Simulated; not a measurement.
# MgCNi3, PBE +U: a self-consistent calculation at fixed positions

Program: an electronic-structure code (development build), plane waves with its own PAW datasets. The cell is strained, with displaced atoms. It was generated, and needn't be a real material.

## Input

Lengths are in Å, energies in eV and positions fractional. Keys for the starting density, mixing and convergence are left out.

```yaml
crystal:
  lattice:
    - [3.763228, -0.114099, 0.100638]
    - [-0.114099, 3.869216, 0.098701]
    - [0.100638, 0.098701, 3.786378]
  atoms:
    - { symbol: Mg, position: [0.945064, 0.987141, 0.032909] }
    - { symbol: C, position: [0.488364, 0.572837, 0.466658] }
    - { symbol: Ni, position: [0.045915, 0.463675, 0.528074], spin: 2, spin_axis: [-0.47461, -0.87076, 0.12855] }
    - { symbol: Ni, position: [0.491695, 0.057159, 0.49461], spin: 2, spin_axis: [0.26529, 0.8141, -0.51659] }
    - { symbol: Ni, position: [0.468897, 0.609173, 0.053586], spin: 2, spin_axis: [0.13583, -0.39162, -0.91005] }
kpoints:
  mp_grid: { grid: [5, 5, 5], shift: [0.5, 0.5, 0.5] }
magnetization:
  noncollinear: true
  spin_orbit: false
scf:
  occupations: { method: cold, width: 0.0934 }
hamiltonian:
  pseudopotentials: { kind: paw }
  xc: pbe
  hubbard:
    projectors: all-electron-ortho-atomic
    sites: [{ species: Ni, l: d, u_eff: 1.3 }]
basis:
  ecutwfc: 420
```

## Result

- Free energy: -19690.4320 eV per cell, -3938.0864 eV per atom (its zero depends on the PAW datasets)
- Energy extrapolated to zero smearing: -19690.4333 eV per cell
- Valence electrons: 68
- k-points at the start of the run: 125
- Spin: spinor wavefunctions, with every site's spin moment under 0.01 μB

Electrons near each atom are the smooth valence density's integral over a sphere (radii in Å: Mg 1.40, C 1.06, Ni 1.38). The spheres may overlap, only waves up to 11 Å⁻¹ are summed, and the values aren't ionic charges.

| Atom | Electrons |
|---|---|
| Mg 1 | 9.39 |
| C 2 | 4.59 |
| Ni 3 | 18.41 |
| Ni 4 | 18.28 |
| Ni 5 | 18.70 |

Eigenvalues of the Hubbard occupation matrices (spin and orbital together):

- Ni 3 3d: 0.82 0.82 0.86 0.86 0.88 0.88 0.95 0.95 0.95 0.95
- Ni 4 3d: 0.82 0.82 0.86 0.87 0.87 0.87 0.95 0.95 0.96 0.96
- Ni 5 3d: 0.80 0.80 0.87 0.87 0.88 0.88 0.96 0.96 0.96 0.96

Long-wave Fourier components of the smooth valence density, as its integral over the cell times exp(-iG·r), in electrons:

| h k l | d, Å | Re | Im |
|---|---|---|---|
| 0 1 0 | 3.860 | -6.87 | 2.74 |
| 0 0 1 | 3.778 | -10.6 | -5.08 |
| 1 0 0 | 3.754 | -10.7 | -5.51 |
| 1 -1 0 | 2.778 | -6.66 | 14.3 |
| 0 1 1 | 2.776 | 2.74 | 14.7 |
| 1 0 1 | 2.740 | -2.83 | 10.4 |
| 0 1 -1 | 2.630 | -4.11 | 14.9 |
| 1 1 0 | 2.611 | -5.74 | 0.68 |
| 1 0 -1 | 2.592 | -3.26 | -1.56 |
| 1 -1 1 | 2.241 | 33.9 | 2.78 |
| 1 -1 -1 | 2.236 | 29.2 | 13.4 |
| 1 1 1 | 2.228 | 34.2 | -12.6 |
| 1 1 -1 | 2.076 | 35.2 | 0.18 |
| 0 2 0 | 1.930 | 25.0 | -12.1 |

This state isn't known to be the ground state.
